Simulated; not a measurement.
# Er4Ni4, PBE: a self-consistent calculation at fixed positions

Program: an electronic-structure code (development build), plane waves with its own PAW datasets. The cell is strained, with displaced atoms. It was generated, and needn't be a real material.

## Input

Lengths are in Å, energies in eV and positions fractional. Keys for the starting density, mixing and convergence are left out.

```yaml
crystal:
  lattice:
    - [7.061497, 0.164822, 0.090239]
    - [0.097148, 4.031244, -0.000552]
    - [0.069841, -0.000725, 5.441161]
  atoms:
    - { symbol: Er, position: [0.176003, 0.273185, 0.138217] }
    - { symbol: Er, position: [0.311347, 0.740425, 0.615645] }
    - { symbol: Er, position: [0.678388, 0.245678, 0.375322] }
    - { symbol: Er, position: [0.813254, 0.752283, 0.860221] }
    - { symbol: Ni, position: [0.024434, 0.209826, 0.581041] }
    - { symbol: Ni, position: [0.47376, 0.725293, 0.129353] }
    - { symbol: Ni, position: [0.525493, 0.205014, 0.867926] }
    - { symbol: Ni, position: [0.961177, 0.748368, 0.379568] }
kpoints:
  mp_grid: { grid: [3, 5, 4], shift: [0.0, 0.0, 0.5] }
magnetization:
  spin_polarized: false
scf:
  occupations: { method: fermi_dirac }
  lower_state_search: "off"
hamiltonian:
  pseudopotentials: { kind: paw }
  xc: pbe
basis:
  ecutwfc: 420
```

## Result

- Free energy: -71705.3964 eV per cell, -8963.1745 eV per atom (its zero depends on the PAW datasets)
- Energy extrapolated to zero smearing: -71704.2459 eV per cell
- Valence electrons: 160
- k-points at the start of the run: 30
- Spin: not polarised

Electrons near each atom are the smooth valence density's integral over a sphere (radii in Å: Er 1.40, Ni 1.38). The spheres may overlap, only waves up to 11 Å⁻¹ are summed, and the values aren't ionic charges.

| Atom | Electrons |
|---|---|
| Er 1 | 20.11 |
| Er 2 | 20.08 |
| Er 3 | 20.12 |
| Er 4 | 20.09 |
| Ni 5 | 17.84 |
| Ni 6 | 17.67 |
| Ni 7 | 17.67 |
| Ni 8 | 17.83 |

Long-wave Fourier components of the smooth valence density, as its integral over the cell times exp(-iG·r), in electrons:

| h k l | d, Å | Re | Im |
|---|---|---|---|
| 1 0 0 | 7.054 | 0.22 | 1.48 |
| 0 0 1 | 5.440 | -7.19 | -3.76 |
| 1 0 1 | 4.362 | -28.3 | -2.44 |
| 1 0 -1 | 4.255 | -23.3 | 3.26 |
| 0 1 0 | 4.028 | 2.81 | 1.06 |
| 1 1 0 | 3.571 | 0.10 | 3.87 |
| 2 0 0 | 3.527 | 12.5 | -0.23 |
| 1 -1 0 | 3.429 | 1.68 | 4.08 |
| 0 1 -1 | 3.239 | 4.85 | -5.77 |
| 0 1 1 | 3.235 | -10.3 | 8.82 |
| 1 1 1 | 3.002 | -37.7 | 0.96 |
| 2 0 1 | 2.995 | -19.3 | -4.82 |
| 1 1 -1 | 2.969 | -29.7 | 3.01 |
| 2 0 -1 | 2.925 | 18.1 | 2.16 |

This state isn't known to be the ground state.
